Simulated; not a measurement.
# Te4Se2La2, PBE: a self-consistent calculation at fixed positions

Program: an electronic-structure code (development build), plane waves with its own PAW datasets. The cell is strained, with displaced atoms. It was generated, and needn't be a real material.

## Input

Lengths are in Å, energies in eV and positions fractional. Keys for the starting density, mixing and convergence are left out.

```yaml
crystal:
  lattice:
    - [4.305434, 0.002476, -0.00294]
    - [2.145395, -12.749394, 0.003674]
    - [0.002948, 0.001745, -4.319452]
  atoms:
    - { symbol: Te, position: [0.901827, 0.168225, 0.76074] }
    - { symbol: Te, position: [0.051825, 0.864123, 0.324814] }
    - { symbol: Te, position: [0.521397, 0.871735, 0.772188] }
    - { symbol: Te, position: [0.360804, 0.158635, 0.198949] }
    - { symbol: Se, position: [0.326421, 0.432947, 0.663638] }
    - { symbol: Se, position: [0.728977, 0.59008, 0.279305] }
    - { symbol: La, position: [0.138134, 0.633218, 0.746936] }
    - { symbol: La, position: [0.785279, 0.396724, 0.310545] }
kpoints:
  mp_grid: { grid: [4, 2, 4], shift: [0.0, 0.5, 0.0] }
magnetization:
  spin_polarized: false
scf:
  occupations: { method: fermi_dirac }
  lower_state_search: "off"
hamiltonian:
  pseudopotentials: { kind: paw }
  xc: pbe
basis:
  ecutwfc: 420
```

## Result

- Free energy: -51364.4696 eV per cell, -6420.5587 eV per atom (its zero depends on the PAW datasets)
- Energy extrapolated to zero smearing: -51364.4371 eV per cell
- Valence electrons: 118
- k-points at the start of the run: 16
- Spin: not polarised

Electrons near each atom are the smooth valence density's integral over a sphere (radii in Å: Te 1.40, Se 1.40, La 1.40). The spheres may overlap, only waves up to 11 Å⁻¹ are summed, and the values aren't ionic charges.

| Atom | Electrons |
|---|---|
| Te 1 | 14.08 |
| Te 2 | 14.06 |
| Te 3 | 14.04 |
| Te 4 | 14.07 |
| Se 5 | 15.42 |
| Se 6 | 15.35 |
| La 7 | 8.30 |
| La 8 | 8.50 |

Long-wave Fourier components of the smooth valence density, as the integral over the cell of the density times exp(-iG·r), in electrons:

| h k l | d, Å | Re | Im |
|---|---|---|---|
| 0 1 0 | 12.751 | -5.64 | -0.24 |
| 0 2 0 | 6.375 | 1.91 | 0.54 |
| 0 0 1 | 4.319 | -11.0 | 0.49 |
| 0 3 0 | 4.250 | -37.4 | 11.3 |
| 1 0 0 | 4.246 | -0.75 | -1.69 |
| 1 1 0 | 4.245 | -1.39 | -3.33 |
| 0 1 -1 | 4.092 | 6.32 | -5.76 |
| 0 1 1 | 4.090 | 13.8 | -1.86 |
| 1 -1 0 | 3.843 | 7.72 | -6.21 |
| 1 2 0 | 3.839 | 2.32 | -6.71 |
| 0 2 -1 | 3.577 | 3.13 | -10.9 |
| 0 2 1 | 3.575 | -16.8 | -11.9 |
| 1 -2 0 | 3.292 | -16.7 | 6.50 |
| 1 3 0 | 3.288 | -13.4 | 11.2 |

This state isn't known to be the ground state.
